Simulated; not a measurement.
# F2Sr2O2Mn, PBE +U with spin-orbit coupling: a self-consistent calculation at fixed positions

Program: an electronic-structure code (development build), plane waves with its own PAW datasets. The cell is a known structure type with other elements put in, at an estimated volume. It was generated, and needn't be a real material.

## Input

Lengths are in Å, energies in eV and positions fractional. Keys for the starting density, mixing and convergence are left out.

```yaml
crystal:
  lattice:
    - [0.0, 4.047324, 0.0]
    - [4.047324, 0.0, 0.0]
    - [2.023662, 2.023662, -6.866069]
  atoms:
    - { symbol: F, position: [0.75, 0.25, 0.5] }
    - { symbol: F, position: [0.25, 0.75, 0.5] }
    - { symbol: Sr, position: [0.3652, 0.3652, 0.2696] }
    - { symbol: Sr, position: [0.6348, 0.6348, 0.7304] }
    - { symbol: O, position: [0.5, 0.0, 0.0] }
    - { symbol: O, position: [0.0, 0.5, 0.0] }
    - { symbol: Mn, position: [0.0, 0.0, 0.0], spin: 4.5, spin_axis: [0.0, 1.0, 0.0] }
kpoints:
  mp_grid: { grid: [5, 5, 3], shift: [0.5, 0.5, 0.5] }
magnetization:
  noncollinear: true
  spin_orbit: true
scf:
  occupations: { method: fermi_dirac, width: 0.0385 }
hamiltonian:
  pseudopotentials: { kind: paw_fr }
  xc: pbe
  hubbard:
    projectors: all-electron-ortho-atomic
    sites: [{ species: Mn, l: d, u_eff: 1.69 }]
basis:
  ecutwfc: 420
```

## Result

- Free energy: -13748.6283 eV per cell, -1964.0898 eV per atom (its zero depends on the PAW datasets)
- Energy extrapolated to zero smearing: -13748.6217 eV per cell
- Valence electrons: 61
- k-points at the start of the run: 38
- Spin: spinor wavefunctions
- Total spin moment of the cell: about (0.0, 4.3, 0.0) μB

Electrons near each atom are the smooth valence density's integral over a sphere (radii in Å: F 0.96, Sr 1.40, O 0.95, Mn 1.40). The spheres may overlap, only waves up to 11 Å⁻¹ are summed, and the values aren't ionic charges. The spin moments are the program's own, under a smooth weight round each atom that overlaps its neighbours', so an atom can show some of a neighbour's spin and they needn't add up to the total.

| Atom | Electrons | Spin moment (x, y, z), μB |
|---|---|---|
| F 1 | 6.70 | 0.00, 0.00, 0.00 |
| F 2 | 6.70 | 0.00, 0.00, 0.00 |
| Sr 3 | 8.03 | 0.00, 0.00, 0.00 |
| Sr 4 | 8.03 | 0.00, 0.00, 0.00 |
| O 5 | 5.66 | 0.00, 0.32, 0.00 |
| O 6 | 5.66 | 0.00, 0.32, 0.00 |
| Mn 7 | 14.54 | 0.00, 3.74, 0.00 |

Eigenvalues of the Hubbard occupation matrices (spin and orbital together):

- Mn 7 3d: 0.06 0.06 0.09 0.18 0.24 0.81 0.93 0.99 0.99 1.00

Long-wave Fourier components of the smooth valence density, as its integral over the cell times exp(-iG·r), in electrons:

| h k l | d, Å | Re | Im |
|---|---|---|---|
| 0 0 1 | 6.866 | 9.75 | 0.00 |
| 0 1 0 | 3.882 | 3.67 | 0.00 |
| 0 1 1 | 3.882 | 3.67 | 0.00 |
| 1 0 0 | 3.882 | 3.67 | 0.00 |
| 1 0 1 | 3.882 | 3.67 | 0.00 |
| 0 0 2 | 3.433 | 22.4 | 0.00 |
| 0 1 2 | 3.032 | 18.2 | 0.00 |
| 0 1 -1 | 3.032 | 18.2 | 0.00 |
| 1 0 2 | 3.032 | 18.2 | 0.00 |
| 1 0 -1 | 3.032 | 18.2 | 0.00 |
| 1 1 1 | 2.862 | -0.81 | 0.00 |
| 1 -1 0 | 2.862 | -0.81 | 0.00 |
| 1 1 0 | 2.642 | 10.6 | 0.00 |
| 1 1 2 | 2.642 | 10.6 | 0.00 |

This state isn't known to be the ground state.
